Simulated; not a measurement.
# Ba2Tb2S12, r2SCAN: a self-consistent calculation at fixed positions

Program: an electronic-structure code (development build), plane waves with its own PAW datasets. The cell is a known structure type with other elements put in, then strained and with its atoms displaced. It was generated, and needn't be a real material.

## Input

Lengths are in Å, energies in eV and positions fractional. Keys for the starting density, mixing and convergence are left out.

```yaml
crystal:
  lattice:
    - [4.539606, 6.685331, 0.119166]
    - [4.344576, -6.55386, -0.077482]
    - [-0.029666, -0.094342, -6.335171]
  atoms:
    - { symbol: Ba, position: [0.261887, 0.739406, 0.565681] }
    - { symbol: Ba, position: [0.729287, 0.248591, 0.426974] }
    - { symbol: Tb, position: [0.252351, 0.271699, 0.012402] }
    - { symbol: Tb, position: [0.758443, 0.78421, 0.996196] }
    - { symbol: S, position: [0.456096, 0.590009, 0.83106] }
    - { symbol: S, position: [0.06847, 0.937327, 0.846324] }
    - { symbol: S, position: [0.568597, 0.405441, 0.144028] }
    - { symbol: S, position: [0.926614, 0.061286, 0.18275] }
    - { symbol: S, position: [0.712847, 0.980195, 0.750201] }
    - { symbol: S, position: [0.814626, 0.542522, 0.739734] }
    - { symbol: S, position: [0.944117, 0.691951, 0.241211] }
    - { symbol: S, position: [0.564097, 0.822579, 0.244876] }
    - { symbol: S, position: [0.319347, 0.073621, 0.278027] }
    - { symbol: S, position: [0.179628, 0.428005, 0.266736] }
    - { symbol: S, position: [0.067714, 0.32702, 0.738031] }
    - { symbol: S, position: [0.418258, 0.162051, 0.750012] }
kpoints:
  mp_grid: { grid: [3, 3, 3], shift: [0.5, 0.0, 0.5] }
magnetization:
  spin_polarized: false
scf:
  occupations: { method: fermi_dirac }
  lower_state_search: standard
hamiltonian:
  pseudopotentials: { kind: paw }
  xc: r2scan
basis:
  ecutwfc: 500
```

## Result

- Free energy: -42704.4483 eV per cell, -2669.0280 eV per atom (its zero depends on the PAW datasets)
- Energy extrapolated to zero smearing: -42704.1749 eV per cell
- Valence electrons: 130
- k-points at the start of the run: 14
- Spin: not polarised

Electrons near each atom are the smooth valence density's integral over a sphere (radii in Å: Ba 1.40, Tb 1.40, S 1.32). The spheres may overlap, only waves up to 11 Å⁻¹ are summed, and the values aren't ionic charges.

| Atom | Electrons |
|---|---|
| Ba 1 | 7.41 |
| Ba 2 | 7.46 |
| Tb 3 | 17.51 |
| Tb 4 | 17.60 |
| S 5 | 5.26 |
| S 6 | 5.15 |
| S 7 | 5.22 |
| S 8 | 5.24 |
| S 9 | 5.28 |
| S 10 | 5.06 |
| S 11 | 5.15 |
| S 12 | 5.23 |
| S 13 | 5.17 |
| S 14 | 5.31 |
| S 15 | 5.17 |
| S 16 | 5.10 |

Long-wave Fourier components of the smooth valence density, as its integral over the cell times exp(-iG·r), in electrons:

| h k l | d, Å | Re | Im |
|---|---|---|---|
| 1 0 0 | 7.476 | -0.17 | 0.43 |
| 0 1 0 | 7.276 | 2.62 | -2.41 |
| 1 -1 0 | 6.615 | 28.9 | 4.50 |
| 0 0 1 | 6.333 | 28.2 | -1.16 |
| 1 0 -1 | 4.891 | 0.49 | 1.44 |
| 0 1 1 | 4.798 | -1.88 | 0.13 |
| 1 0 1 | 4.776 | 1.26 | 1.69 |
| 0 1 -1 | 4.755 | 5.00 | 1.38 |
| 1 -1 -1 | 4.644 | 46.5 | 4.48 |
| 1 -1 1 | 4.509 | 44.3 | 1.79 |
| 1 1 0 | 4.441 | -24.2 | 7.11 |
| 2 -1 0 | 3.997 | 1.67 | -0.03 |
| 1 -2 0 | 3.905 | 4.58 | 0.47 |
| 2 0 0 | 3.738 | -27.4 | 1.65 |

This state isn't known to be the ground state.
